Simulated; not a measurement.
# ScYbSe2, a composed functional: a self-consistent calculation at fixed positions

Program: an electronic-structure code (development build), plane waves with its own PAW datasets. The cell is a known structure type with other elements put in, then strained and with its atoms displaced. It was generated, and needn't be a real material.

## Input

Lengths are in Å, energies in eV and positions fractional. Keys for the starting density, mixing and convergence are left out.

```yaml
crystal:
  lattice:
    - [1.916494, 3.460211, -0.014961]
    - [-1.988306, 3.501671, 0.076814]
    - [-2.133268, 1.246761, 7.206839]
  atoms:
    - { symbol: Sc, position: [0.530044, 0.969347, 0.49317] }
    - { symbol: Yb, position: [0.005591, 0.020205, 0.005733] }
    - { symbol: Se, position: [0.258333, 0.47484, 0.776161] }
    - { symbol: Se, position: [0.742714, 0.542006, 0.20453] }
kpoints:
  mp_grid: { grid: [5, 6, 3], shift: [0.5, 0.5, 0.5] }
magnetization:
  spin_polarized: false
scf:
  occupations: { method: gaussian, width: 0.0587 }
  lower_state_search: "off"
hamiltonian:
  pseudopotentials: { kind: paw }
  xc: { exchange: { slater: 0.48, rpbe: 0.52 }, correlation: pbesol }
basis:
  ecutwfc: 420
```

## Result

- Free energy: -26616.0216 eV per cell, -6654.0054 eV per atom (its zero depends on the PAW datasets)
- Energy extrapolated to zero smearing: -26616.0196 eV per cell
- Valence electrons: 67
- k-points at the start of the run: 45
- Spin: not polarised

Electrons near each atom are the smooth valence density's integral over a sphere (radii in Å: Sc 1.40, Yb 1.40, Se 1.40). The spheres may overlap, only waves up to 11 Å⁻¹ are summed, and the values aren't ionic charges.

| Atom | Electrons |
|---|---|
| Sc 1 | 9.27 |
| Yb 2 | 22.26 |
| Se 3 | 15.10 |
| Se 4 | 15.18 |

Long-wave Fourier components of the smooth valence density, as its integral over the cell times exp(-iG·r), in electrons:

| h k l | d, Å | Re | Im |
|---|---|---|---|
| 0 0 1 | 7.144 | 19.0 | -0.80 |
| 0 0 2 | 3.572 | 3.50 | -3.34 |
| 1 1 0 | 3.426 | 6.73 | -2.68 |
| 0 1 1 | 3.416 | 10.4 | -4.50 |
| 1 1 1 | 3.327 | 0.64 | -3.24 |
| 1 0 0 | 3.317 | 9.63 | 0.67 |
| 1 0 -1 | 3.248 | 1.16 | -0.08 |
| 0 1 0 | 3.223 | 1.23 | 0.30 |
| 0 1 2 | 2.958 | 42.9 | -0.09 |
| 1 1 -1 | 2.896 | 41.6 | -4.56 |
| 1 0 1 | 2.814 | 41.6 | -0.84 |
| 1 1 2 | 2.725 | 3.54 | -4.50 |
| 1 0 -2 | 2.693 | 2.03 | 3.11 |
| 0 1 -1 | 2.617 | 1.20 | -1.28 |

This state isn't known to be the ground state.
